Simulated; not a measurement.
# SLi2, PBE: a self-consistent calculation at fixed positions

Program: an electronic-structure code (development build), plane waves with its own PAW datasets. The cell is strained, with displaced atoms. It was generated, and needn't be a real material.

## Input

Lengths are in Å, energies in eV and positions fractional. Keys for the starting density, mixing and convergence are left out.

```yaml
crystal:
  lattice:
    - [0.015818, 2.888203, 2.875214]
    - [2.875957, 0.014442, 2.87659]
    - [2.885275, 2.898897, 0.005124]
  atoms:
    - { symbol: S, position: [0.997885, 0.014278, 0.041226] }
    - { symbol: Li, position: [0.217648, 0.22625, 0.281378] }
    - { symbol: Li, position: [0.770954, 0.756406, 0.719902] }
kpoints:
  mp_grid: { grid: [5, 5, 5], shift: [0.5, 0.5, 0.5] }
magnetization:
  spin_polarized: false
scf:
  occupations: { method: gaussian, width: 0.1268 }
  lower_state_search: "off"
hamiltonian:
  pseudopotentials: { kind: paw }
  xc: pbe
basis:
  ecutwfc: 420
```

## Result

- Free energy: -1315.3255 eV per cell, -438.4418 eV per atom (its zero depends on the PAW datasets)
- Energy extrapolated to zero smearing: -1315.3255 eV per cell
- Valence electrons: 12
- k-points at the start of the run: 63
- Spin: not polarised

Electrons near each atom are the smooth valence density's integral over a sphere (radii in Å: S 1.32, Li 1.40). The spheres may overlap, only waves up to 11 Å⁻¹ are summed, and the values aren't ionic charges.

| Atom | Electrons |
|---|---|
| S 1 | 5.42 |
| Li 2 | 2.91 |
| Li 3 | 2.91 |

Long-wave Fourier components of the smooth valence density, as its integral over the cell times exp(-iG·r), in electrons:

| h k l | d, Å | Re | Im |
|---|---|---|---|
| 1 1 1 | 3.336 | 2.76 | -1.12 |
| 0 0 1 | 3.328 | 2.35 | -0.84 |
| 0 1 0 | 3.314 | 3.54 | -0.27 |
| 1 0 0 | 3.312 | 3.83 | 0.06 |
| 1 0 1 | 2.886 | -1.20 | -0.75 |
| 1 1 0 | 2.873 | -1.01 | -0.51 |
| 0 1 1 | 2.873 | -1.27 | -1.06 |
| 1 1 2 | 2.045 | 3.65 | -0.21 |
| 2 1 1 | 2.038 | 3.71 | 0.09 |
| 0 1 -1 | 2.035 | 3.68 | 0.32 |
| 1 2 1 | 2.034 | 3.69 | 0.08 |
| 1 0 -1 | 2.029 | 3.59 | 0.34 |
| 1 -1 0 | 2.027 | 3.84 | 0.03 |
| 2 1 2 | 1.744 | 0.32 | -0.14 |

This state isn't known to be the ground state.
